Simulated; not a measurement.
# Sc2Au2Si2, r2SCAN: a self-consistent calculation at fixed positions

Program: an electronic-structure code (development build), plane waves with its own PAW datasets. The cell is strained, with displaced atoms. It was generated, and needn't be a real material.

## Input

Lengths are in Å, energies in eV and positions fractional. Keys for the starting density, mixing and convergence are left out.

```yaml
crystal:
  lattice:
    - [4.02085, 0.016101, 0.060357]
    - [-1.996481, 3.434813, -0.030773]
    - [0.097485, -0.001108, 6.827619]
  atoms:
    - { symbol: Sc, position: [0.985506, 0.995591, 0.509682] }
    - { symbol: Au, position: [0.622995, 0.359413, 0.231955] }
    - { symbol: Au, position: [0.618828, 0.269568, 0.796697] }
    - { symbol: Sc, position: [0.000485, 0.950554, 0.011813] }
    - { symbol: Si, position: [0.327406, 0.672791, 0.286312] }
    - { symbol: Si, position: [0.352023, 0.688191, 0.651401] }
kpoints:
  mp_grid: { grid: [5, 5, 3], shift: [0.5, 0.5, 0.5] }
magnetization:
  spin_polarized: false
scf:
  occupations: { method: fermi_dirac }
  lower_state_search: "off"
hamiltonian:
  pseudopotentials: { kind: paw }
  xc: r2scan
basis:
  ecutwfc: 500
```

## Result

- Free energy: -31888.4484 eV per cell, -5314.7414 eV per atom (its zero depends on the PAW datasets)
- Energy extrapolated to zero smearing: -31888.4203 eV per cell
- Valence electrons: 68
- k-points at the start of the run: 38
- Spin: not polarised

Electrons near each atom are the smooth valence density's integral over a sphere (radii in Å: Sc 1.40, Au 1.40, Si 1.40). The spheres may overlap, only waves up to 11 Å⁻¹ are summed, and the values aren't ionic charges.

| Atom | Electrons |
|---|---|
| Sc 1 | 9.96 |
| Au 2 | 18.53 |
| Au 3 | 18.30 |
| Sc 4 | 9.78 |
| Si 5 | 4.28 |
| Si 6 | 4.02 |

Long-wave Fourier components of the smooth valence density, as the integral over the cell of the density times exp(-iG·r), in electrons:

| h k l | d, Å | Re | Im |
|---|---|---|---|
| 0 0 1 | 6.825 | 4.31 | -1.21 |
| 1 0 0 | 3.484 | -6.61 | 16.1 |
| 1 -1 0 | 3.459 | 3.39 | -22.8 |
| 0 1 0 | 3.443 | 2.60 | -17.9 |
| 0 0 2 | 3.413 | -11.3 | 1.59 |
| 1 0 1 | 3.135 | -2.81 | 3.55 |
| 1 -1 1 | 3.118 | -4.64 | -13.2 |
| 0 1 -1 | 3.075 | -3.73 | -9.91 |
| 0 1 1 | 3.073 | 1.24 | 2.66 |
| 1 0 -1 | 3.072 | -3.24 | 3.53 |
| 1 -1 -1 | 3.054 | 0.66 | -1.76 |
| 1 0 2 | 2.469 | 20.9 | -14.4 |
| 1 -1 2 | 2.461 | 18.0 | 9.66 |
| 0 1 -2 | 2.424 | 12.8 | 16.4 |

This state isn't known to be the ground state.
